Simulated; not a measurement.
# Cu8Cl8O4, PBE: a self-consistent calculation at fixed positions

Program: an electronic-structure code (development build), plane waves with its own PAW datasets. The cell is a slab in vacuum. It was generated, and needn't be a real material.

## Input

Lengths are in Å, energies in eV and positions fractional. Keys for the starting density, mixing and convergence are left out.

```yaml
crystal:
  lattice:
    - [5.926664, 0.0, 0.0]
    - [2.186598, 5.397373, 0.0]
    - [0.0, 0.0, 17.927671]
  atoms:
    - { symbol: Cu, position: [0.837945, 0.811978, 0.193627] }
    - { symbol: Cu, position: [0.28479, 0.271185, 0.457064] }
    - { symbol: Cu, position: [0.81141, 0.30506, 0.187262] }
    - { symbol: Cu, position: [0.262704, 0.775001, 0.456703] }
    - { symbol: Cu, position: [0.6019, 0.582121, 0.038173] }
    - { symbol: Cu, position: [0.072379, 0.041181, 0.327007] }
    - { symbol: Cu, position: [0.340112, 0.794408, 0.198489] }
    - { symbol: Cu, position: [0.768484, 0.273245, 0.462062] }
    - { symbol: Cl, position: [0.605934, 0.151343, 0.157478] }
    - { symbol: Cl, position: [0.042515, 0.593458, 0.407697] }
    - { symbol: Cl, position: [0.979774, 0.365448, 0.041297] }
    - { symbol: Cl, position: [0.454639, 0.786032, 0.316432] }
    - { symbol: Cl, position: [0.118216, 0.452386, 0.228719] }
    - { symbol: Cl, position: [0.561735, 0.890767, 0.499419] }
    - { symbol: Cl, position: [0.225762, 0.770302, 0.063308] }
    - { symbol: Cl, position: [0.651865, 0.239398, 0.341786] }
    - { symbol: O, position: [0.027903, 0.939525, 0.208488] }
    - { symbol: O, position: [0.467609, 0.410869, 0.486095] }
    - { symbol: O, position: [0.646539, 0.604204, 0.167634] }
    - { symbol: O, position: [0.109868, 0.034508, 0.420646] }
kpoints:
  mp_grid: { grid: [4, 4, 1], shift: [0.5, 0.5, 0.0] }
magnetization:
  spin_polarized: false
scf:
  occupations: { method: fermi_dirac }
  lower_state_search: "off"
hamiltonian:
  pseudopotentials: { kind: paw }
  xc: pbe
basis:
  ecutwfc: 420
```

## Result

- Free energy: -63898.4384 eV per cell, -3194.9219 eV per atom (its zero depends on the PAW datasets)
- Energy extrapolated to zero smearing: -63898.1806 eV per cell
- Valence electrons: 232
- k-points at the start of the run: 8
- Spin: not polarised

Electrons near each atom are the smooth valence density's integral over a sphere (radii in Å: Cu 1.40, Cl 1.28, O 0.95). The spheres may overlap, only waves up to 11 Å⁻¹ are summed, and the values aren't ionic charges.

| Atom | Electrons |
|---|---|
| Cu 1 | 20.10 |
| Cu 2 | 19.54 |
| Cu 3 | 19.98 |
| Cu 4 | 19.91 |
| Cu 5 | 18.59 |
| Cu 6 | 19.28 |
| Cu 7 | 19.46 |
| Cu 8 | 19.01 |
| Cl 9 | 6.78 |
| Cl 10 | 6.40 |
| Cl 11 | 6.23 |
| Cl 12 | 6.31 |
| Cl 13 | 6.26 |
| Cl 14 | 6.22 |
| Cl 15 | 6.23 |
| Cl 16 | 6.26 |
| O 17 | 5.94 |
| O 18 | 5.82 |
| O 19 | 5.77 |
| O 20 | 5.98 |

Long-wave Fourier components of the smooth valence density, as the integral over the cell of the density times exp(-iG·r), in electrons:

| h k l | d, Å | Re | Im |
|---|---|---|---|
| 0 0 1 | 17.928 | -33.4 | -135 |
| 0 0 2 | 8.964 | 16.5 | -2.78 |
| 0 0 3 | 5.976 | -62.9 | -34.5 |
| 1 0 0 | 5.493 | 3.41 | -0.80 |
| 0 1 0 | 5.397 | 2.48 | 6.17 |
| 1 0 1 | 5.252 | 0.97 | 19.7 |
| 1 0 -1 | 5.252 | -9.50 | 52.6 |
| 0 1 1 | 5.168 | -11.1 | 15.6 |
| 0 1 -1 | 5.168 | -33.8 | 45.0 |
| 1 1 0 | 4.871 | 56.1 | -40.1 |
| 1 1 1 | 4.701 | -31.9 | -50.9 |
| 1 1 -1 | 4.701 | 13.9 | 19.3 |
| 1 0 2 | 4.684 | 7.12 | -2.84 |
| 1 0 -2 | 4.684 | -62.8 | -27.9 |

This state isn't known to be the ground state.
